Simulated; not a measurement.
# Ta2Te6Au2, r2SCAN0: a self-consistent calculation at fixed positions

Program: an electronic-structure code (development build), plane waves with its own PAW datasets. The cell is a known structure type with other elements put in, at an estimated volume. It was generated, and needn't be a real material.

## Input

Lengths are in Å, energies in eV and positions fractional. Keys for the starting density, mixing and convergence are left out.

```yaml
crystal:
  lattice:
    - [7.573761, 0.0, 0.0]
    - [0.0, 3.706613, 0.0]
    - [-3.344551, 0.0, 9.625886]
  atoms:
    - { symbol: Ta, position: [0.3339, 0.3443, 0.30055] }
    - { symbol: Ta, position: [0.6661, 0.8443, 0.69945] }
    - { symbol: Te, position: [0.9392, 0.362, 0.1864] }
    - { symbol: Te, position: [0.0608, 0.862, 0.8136] }
    - { symbol: Te, position: [0.4835, 0.863, 0.1588] }
    - { symbol: Te, position: [0.5165, 0.363, 0.8412] }
    - { symbol: Te, position: [0.7177, 0.367, 0.497] }
    - { symbol: Te, position: [0.2823, 0.867, 0.503] }
    - { symbol: Au, position: [0.1151, 0.863, 0.0891] }
    - { symbol: Au, position: [0.8849, 0.363, 0.9109] }
kpoints:
  mp_grid: { grid: [2, 4, 1], shift: [0, 0, 0] }
magnetization:
  spin_polarized: false
scf:
  occupations: { method: fermi_dirac }
hamiltonian:
  pseudopotentials: { kind: paw }
  xc: r2scan0
basis:
  ecutwfc: 500
```

## Result

The hybrid ran on the mesh above. Its free energy and density were then corrected to a 3×5×2 mesh, by adding the change that an r2SCAN run showed between the two meshes.

- Free energy: -88172.0666 eV per cell, -8817.2067 eV per atom (its zero depends on the PAW datasets)
- Valence electrons: 160
- k-points at the start of the run: 6
- Spin: not polarised

Electrons near each atom are the smooth valence density's integral over a sphere (radii in Å: Ta 1.40, Te 1.40, Au 1.40). The spheres may overlap, only waves up to 11 Å⁻¹ are summed, and the values aren't ionic charges.

| Atom | Electrons |
|---|---|
| Ta 1 | 10.97 |
| Ta 2 | 10.97 |
| Te 3 | 14.23 |
| Te 4 | 14.23 |
| Te 5 | 14.18 |
| Te 6 | 14.18 |
| Te 7 | 14.15 |
| Te 8 | 14.15 |
| Au 9 | 18.21 |
| Au 10 | 18.21 |

Long-wave Fourier components of the smooth valence density, as its integral over the cell times exp(-iG·r), in electrons:

| h k l | d, Å | Re | Im |
|---|---|---|---|
| 0 0 1 | 9.626 | 20.9 | 0.00 |
| 1 0 0 | 7.154 | 6.90 | 0.00 |
| 1 0 -1 | 6.934 | 48.6 | 0.00 |
| 1 0 1 | 5.009 | 3.48 | 0.00 |
| 0 0 2 | 4.813 | -4.51 | 0.00 |
| 1 0 -2 | 4.787 | 12.1 | 0.00 |
| 2 0 -1 | 3.783 | 27.3 | 0.00 |
| 2 0 0 | 3.577 | 12.6 | 0.00 |
| 1 0 2 | 3.497 | 0.49 | 0.00 |
| 2 0 -2 | 3.467 | -14.7 | 0.00 |
| 0 1 1 | 3.459 | -3.06 | 0.23 |
| 0 1 -1 | 3.459 | 3.06 | -0.23 |
| 1 0 -3 | 3.370 | 10.0 | 0.00 |
| 1 1 0 | 3.291 | 24.5 | -23.6 |

This state isn't known to be the ground state.
